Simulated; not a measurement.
# Lu2I2O2, PBEsol: a self-consistent calculation at fixed positions

Program: an electronic-structure code (development build), plane waves with its own PAW datasets. The cell is strained, with displaced atoms. It was generated, and needn't be a real material.

## Input

Lengths are in Å, energies in eV and positions fractional. Keys for the starting density, mixing and convergence are left out.

```yaml
crystal:
  lattice:
    - [3.77738, 0.052056, -0.003559]
    - [0.052056, 3.905046, -0.000555]
    - [-0.008477, -0.001322, 9.067205]
  atoms:
    - { symbol: Lu, position: [0.710243, 0.69696, 0.357028], spin: 0.1667 }
    - { symbol: Lu, position: [0.208021, 0.255308, 0.624229], spin: 0.1667 }
    - { symbol: I, position: [0.19642, 0.236482, 0.165939], spin: 0.1667 }
    - { symbol: I, position: [0.821879, 0.747606, 0.845366], spin: 0.1667 }
    - { symbol: O, position: [0.752091, 0.262601, 0.515194], spin: 0.1667 }
    - { symbol: O, position: [0.310082, 0.772819, 0.519399], spin: 0.1667 }
kpoints:
  mp_grid: { grid: [5, 5, 2], shift: [0.0, 0.0, 0.5] }
magnetization:
  spin_polarized: true
scf:
  occupations: { method: fermi_dirac, width: 0.038 }
hamiltonian:
  pseudopotentials: { kind: paw }
  xc: pbesol
basis:
  ecutwfc: 420
total_charge: -1.0
```

## Result

- Free energy: -45205.6583 eV per cell, -7534.2764 eV per atom (its zero depends on the PAW datasets)
- Energy extrapolated to zero smearing: -45205.6515 eV per cell
- Valence electrons: 97
- k-points at the start of the run: 25
- Spin: collinear
- Total spin moment of the cell: about 0.4 μB

Electrons near each atom are the smooth valence density's integral over a sphere (radii in Å: Lu 1.40, I 1.40, O 0.95). The spheres may overlap, only waves up to 11 Å⁻¹ are summed, and the values aren't ionic charges. The spin moments are the program's own, from other spheres that don't overlap.

| Atom | Electrons | Spin moment, μB |
|---|---|---|
| Lu 1 | 23.03 | 0.04 |
| Lu 2 | 23.31 | 0.01 |
| I 3 | 15.19 | 0.01 |
| I 4 | 15.21 | 0.00 |
| O 5 | 5.77 | 0.00 |
| O 6 | 5.74 | 0.01 |

Long-wave Fourier components of the smooth valence density, as its integral over the cell times exp(-iG·r), in electrons:

| h k l | d, Å | Re | Im |
|---|---|---|---|
| 0 0 1 | 9.067 | -26.2 | -1.17 |
| 0 0 2 | 4.534 | -5.26 | -2.06 |
| 0 1 0 | 3.904 | -5.90 | -0.96 |
| 1 0 0 | 3.776 | 7.67 | -0.10 |
| 0 1 -1 | 3.586 | -3.13 | -0.36 |
| 0 1 1 | 3.585 | 11.9 | 6.54 |
| 1 0 -1 | 3.488 | -3.24 | -6.08 |
| 1 0 1 | 3.484 | 14.9 | 9.25 |
| 0 0 3 | 3.022 | -1.24 | 10.1 |
| 0 1 -2 | 2.959 | 51.7 | 3.22 |
| 0 1 2 | 2.958 | -49.3 | -8.44 |
| 1 0 -2 | 2.904 | 44.9 | 4.77 |
| 1 0 2 | 2.899 | -52.3 | -9.01 |
| 1 1 0 | 2.752 | -38.6 | -15.2 |

This state isn't known to be the ground state.
